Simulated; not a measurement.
# Ti2Pd4O8, PBE: a self-consistent calculation at fixed positions

Program: an electronic-structure code (development build), plane waves with its own PAW datasets. The cell is a known structure type with other elements put in, then strained and with its atoms displaced. It was generated, and needn't be a real material.

## Input

Lengths are in Å, energies in eV and positions fractional. Keys for the starting density, mixing and convergence are left out.

```yaml
crystal:
  lattice:
    - [-0.077978, 5.58242, -0.020537]
    - [5.545644, -0.077978, -0.034084]
    - [2.762421, 2.769447, -4.686111]
  atoms:
    - { symbol: Ti, position: [0.365682, 0.123744, 0.7568] }
    - { symbol: Ti, position: [0.633894, 0.866807, 0.255507] }
    - { symbol: Pd, position: [0.497683, 0.513798, 0.002729] }
    - { symbol: Pd, position: [0.999354, 0.509074, 0.495602] }
    - { symbol: Pd, position: [0.007764, 0.488889, 0.987436] }
    - { symbol: Pd, position: [0.002288, 0.000529, 0.506005] }
    - { symbol: O, position: [0.387269, 0.473358, 0.349273] }
    - { symbol: O, position: [0.990772, 0.291853, 0.836092] }
    - { symbol: O, position: [0.774608, 0.162199, 0.367512] }
    - { symbol: O, position: [0.675307, 0.875709, 0.849463] }
    - { symbol: O, position: [0.60839, 0.50812, 0.660064] }
    - { symbol: O, position: [0.029983, 0.712394, 0.153493] }
    - { symbol: O, position: [0.207387, 0.822818, 0.670035] }
    - { symbol: O, position: [0.32812, 0.133484, 0.14936] }
kpoints:
  mp_grid: { grid: [4, 4, 4], shift: [0.0, 0.0, 0.5] }
magnetization:
  spin_polarized: false
scf:
  occupations: { method: fermi_dirac }
  lower_state_search: "off"
hamiltonian:
  pseudopotentials: { kind: paw }
  xc: pbe
basis:
  ecutwfc: 420
```

## Result

- Free energy: -37422.4124 eV per cell, -2673.0295 eV per atom (its zero depends on the PAW datasets)
- Energy extrapolated to zero smearing: -37422.3182 eV per cell
- Valence electrons: 144
- k-points at the start of the run: 32
- Spin: not polarised

Electrons near each atom are the smooth valence density's integral over a sphere (radii in Å: Ti 1.40, Pd 1.40, O 0.95). The spheres may overlap, only waves up to 11 Å⁻¹ are summed, and the values aren't ionic charges.

| Atom | Electrons |
|---|---|
| Ti 1 | 10.65 |
| Ti 2 | 10.53 |
| Pd 3 | 18.70 |
| Pd 4 | 18.45 |
| Pd 5 | 18.84 |
| Pd 6 | 18.62 |
| O 7 | 5.78 |
| O 8 | 5.91 |
| O 9 | 5.77 |
| O 10 | 5.86 |
| O 11 | 5.75 |
| O 12 | 5.82 |
| O 13 | 5.87 |
| O 14 | 5.78 |

Long-wave Fourier components of the smooth valence density, as its integral over the cell times exp(-iG·r), in electrons:

| h k l | d, Å | Re | Im |
|---|---|---|---|
| 1 0 1 | 4.804 | -15.6 | -0.26 |
| 0 1 1 | 4.790 | -16.1 | 0.47 |
| 1 0 0 | 4.771 | 16.9 | -1.73 |
| 0 1 0 | 4.738 | -17.3 | 0.87 |
| 0 0 1 | 4.658 | -0.04 | 2.16 |
| 1 -1 0 | 3.989 | 1.80 | 1.75 |
| 1 1 1 | 3.879 | -0.85 | -2.09 |
| 1 -1 -1 | 3.035 | -9.56 | 3.26 |
| 1 -1 1 | 3.025 | 8.91 | 1.18 |
| 1 1 2 | 3.002 | 9.73 | -4.56 |
| 1 1 0 | 2.961 | -9.23 | 0.62 |
| 2 0 1 | 2.790 | 4.99 | 0.40 |
| 0 2 1 | 2.772 | -7.31 | 2.12 |
| 0 1 2 | 2.724 | -20.1 | -1.95 |

This state isn't known to be the ground state.
